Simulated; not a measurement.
# SnSe4Tl2Zn, a composed functional: a self-consistent calculation at fixed positions

Program: an electronic-structure code (development build), plane waves with its own PAW datasets. The cell is a known structure type with other elements put in, at an estimated volume. It was generated, and needn't be a real material.

## Input

Lengths are in Å, energies in eV and positions fractional. Keys for the starting density, mixing and convergence are left out.

```yaml
crystal:
  lattice:
    - [0.0, 5.960139, 0.0]
    - [5.960139, 0.0, 0.0]
    - [2.980069, 2.980069, -5.939916]
  atoms:
    - { symbol: Sn, position: [0.5, 0.5, 0.0] }
    - { symbol: Se, position: [0.6301, 0.6301, 0.2572] }
    - { symbol: Se, position: [0.3699, 0.8873, 0.7428] }
    - { symbol: Se, position: [0.1127, 0.1127, 0.2572] }
    - { symbol: Se, position: [0.8873, 0.3699, 0.7428] }
    - { symbol: Tl, position: [0.75, 0.25, 0.5] }
    - { symbol: Tl, position: [0.25, 0.75, 0.5] }
    - { symbol: Zn, position: [0.0, 0.0, 0.0] }
kpoints:
  mp_grid: { grid: [4, 4, 3], shift: [0.5, 0.5, 0.5] }
magnetization:
  spin_polarized: false
scf:
  occupations: { method: fermi_dirac }
  lower_state_search: "off"
hamiltonian:
  pseudopotentials: { kind: paw }
  xc: { exchange: { rpw86: 0.35, rpbe: 0.65 }, correlation: lyp }
basis:
  ecutwfc: 420
```

## Result

- Free energy: -54248.6012 eV per cell, -6781.0751 eV per atom (its zero depends on the PAW datasets)
- Energy extrapolated to zero smearing: -54248.5484 eV per cell
- Valence electrons: 116
- k-points at the start of the run: 16
- Spin: not polarised

Electrons near each atom are the smooth valence density's integral over a sphere (radii in Å: Sn 1.40, Se 1.40, Tl 1.40, Zn 1.40). The spheres may overlap, only waves up to 11 Å⁻¹ are summed, and the values aren't ionic charges.

| Atom | Electrons |
|---|---|
| Sn 1 | 12.35 |
| Se 2 | 15.27 |
| Se 3 | 15.27 |
| Se 4 | 15.27 |
| Se 5 | 15.27 |
| Tl 6 | 11.61 |
| Tl 7 | 11.61 |
| Zn 8 | 11.20 |

Long-wave Fourier components of the smooth valence density, as its integral over the cell times exp(-iG·r), in electrons:

| h k l | d, Å | Re | Im |
|---|---|---|---|
| 0 0 1 | 5.940 | -1.61 | 0.00 |
| 0 1 0 | 5.327 | 1.20 | 0.00 |
| 0 1 1 | 5.327 | 1.21 | 0.00 |
| 1 0 0 | 5.327 | 1.20 | 0.00 |
| 1 0 1 | 5.327 | 1.21 | 0.00 |
| 1 1 1 | 4.215 | 1.87 | 0.00 |
| 1 -1 0 | 4.215 | 1.87 | 0.00 |
| 1 1 0 | 3.437 | 33.8 | -47.3 |
| 1 1 2 | 3.437 | 33.8 | 47.3 |
| 1 -1 1 | 3.437 | 33.8 | -47.3 |
| 1 -1 -1 | 3.437 | 33.8 | 47.3 |
| 0 1 2 | 3.298 | -1.92 | 0.00 |
| 0 1 -1 | 3.298 | -1.92 | 0.00 |
| 1 0 2 | 3.298 | -1.92 | 0.00 |

This state isn't known to be the ground state.
